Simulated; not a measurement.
# CoB, r2SCAN: a self-consistent calculation at fixed positions

Program: an electronic-structure code (development build), plane waves with its own PAW datasets. The cell is a known structure type with other elements put in, then strained and with its atoms displaced. It was generated, and needn't be a real material.

## Input

Lengths are in Å, energies in eV and positions fractional. Keys for the starting density, mixing and convergence are left out.

```yaml
crystal:
  lattice:
    - [-0.021048, 2.282125, 2.228926]
    - [2.284203, -0.028357, 2.236236]
    - [2.272057, 2.277289, -0.016211]
  atoms:
    - { symbol: Co, position: [0.978979, 0.058561, 0.032004], spin: 3.0 }
    - { symbol: B, position: [0.226584, 0.298008, 0.228278] }
kpoints:
  mp_grid: { grid: [7, 7, 7], shift: [0.5, 0.5, 0.5] }
magnetization:
  spin_polarized: true
scf:
  occupations: { method: fermi_dirac }
hamiltonian:
  pseudopotentials: { kind: paw }
  xc: r2scan
basis:
  ecutwfc: 500
```

## Result

- Free energy: -5286.4470 eV per cell, -2643.2235 eV per atom (its zero depends on the PAW datasets)
- Energy extrapolated to zero smearing: -5286.4382 eV per cell
- Valence electrons: 20
- k-points at the start of the run: 172
- Spin: collinear, with every site's spin moment under 0.01 μB

Electrons near each atom are the smooth valence density's integral over a sphere (radii in Å: Co 1.39, B 1.15). The spheres may overlap, only waves up to 11 Å⁻¹ are summed, and the values aren't ionic charges.

| Atom | Electrons |
|---|---|
| Co 1 | 17.12 |
| B 2 | 3.06 |

Long-wave Fourier components of the smooth valence density, as the integral over the cell of the density times exp(-iG·r), in electrons:

| h k l | d, Å | Re | Im |
|---|---|---|---|
| 0 1 0 | 2.644 | 10.6 | -5.27 |
| 1 0 0 | 2.632 | 11.7 | 0.46 |
| 0 0 1 | 2.626 | 11.6 | -3.43 |
| 1 1 1 | 2.601 | 10.5 | -3.89 |
| 1 0 1 | 2.294 | 9.94 | -0.98 |
| 0 1 1 | 2.288 | 8.23 | -5.67 |
| 1 1 0 | 2.241 | 9.51 | -2.37 |
| 1 -1 0 | 1.632 | 7.03 | 3.83 |
| 0 1 -1 | 1.611 | 7.80 | -1.36 |
| 1 1 2 | 1.608 | 6.31 | -4.55 |
| 1 0 -1 | 1.604 | 7.45 | 2.52 |
| 1 2 1 | 1.598 | 5.39 | -5.51 |
| 2 1 1 | 1.595 | 7.35 | -2.25 |
| 1 -1 1 | 1.389 | 6.12 | 1.91 |

This state isn't known to be the ground state.
